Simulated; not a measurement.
# Sb2NdNi2, r2SCAN: a self-consistent calculation at fixed positions

Program: an electronic-structure code (development build), plane waves with its own PAW datasets. The cell is a slab in vacuum. It was generated, and needn't be a real material.

## Input

Lengths are in Å, energies in eV and positions fractional. Keys for the starting density, mixing and convergence are left out.

```yaml
crystal:
  lattice:
    - [4.375847, 0.0, 0.0]
    - [2.18793, 5.500409, 0.0]
    - [0.0, 0.0, 16.204221]
  atoms:
    - { symbol: Sb, position: [0.320968, 0.427598, 0.123696] }
    - { symbol: Sb, position: [0.441864, 0.993022, 0.185884] }
    - { symbol: Nd, position: [0.983996, 0.042089, 0.039941] }
    - { symbol: Ni, position: [0.1303, 0.77956, 0.229417] }
    - { symbol: Ni, position: [0.681026, 0.59602, 0.100039] }
kpoints:
  mp_grid: { grid: [5, 3, 1], shift: [0.0, 0.0, 0.0] }
magnetization:
  spin_polarized: false
scf:
  occupations: { method: fermi_dirac, width: 0.0159 }
  lower_state_search: standard
hamiltonian:
  pseudopotentials: { kind: paw }
  xc: r2scan
basis:
  ecutwfc: 500
```

## Result

- Free energy: -32028.6419 eV per cell, -6405.7284 eV per atom (its zero depends on the PAW datasets)
- Energy extrapolated to zero smearing: -32028.6257 eV per cell
- Valence electrons: 80
- k-points at the start of the run: 8
- Spin: not polarised

Electrons near each atom are the smooth valence density's integral over a sphere (radii in Å: Sb 1.40, Nd 1.40, Ni 1.38). The spheres may overlap, only waves up to 11 Å⁻¹ are summed, and the values aren't ionic charges.

| Atom | Electrons |
|---|---|
| Sb 1 | 13.46 |
| Sb 2 | 13.36 |
| Nd 3 | 11.51 |
| Ni 4 | 17.49 |
| Ni 5 | 17.81 |

Long-wave Fourier components of the smooth valence density, as its integral over the cell times exp(-iG·r), in electrons:

| h k l | d, Å | Re | Im |
|---|---|---|---|
| 0 0 1 | 16.204 | 46.0 | -55.4 |
| 0 0 2 | 8.102 | -9.87 | -50.6 |
| 0 1 0 | 5.500 | 0.87 | 17.8 |
| 0 0 3 | 5.401 | -23.7 | -12.6 |
| 0 1 1 | 5.208 | 13.2 | 2.12 |
| 0 1 -1 | 5.208 | -21.3 | 4.65 |
| 0 1 2 | 4.551 | -0.55 | -5.67 |
| 0 1 -2 | 4.551 | -13.7 | -23.9 |
| 1 1 0 | 4.066 | 8.88 | -1.97 |
| 1 0 0 | 4.066 | -2.29 | -10.1 |
| 0 0 4 | 4.051 | -5.71 | 1.43 |
| 1 1 1 | 3.944 | 6.24 | -10.7 |
| 1 1 -1 | 3.944 | 1.49 | -2.27 |
| 1 0 1 | 3.944 | -15.8 | 5.99 |

This state isn't known to be the ground state.
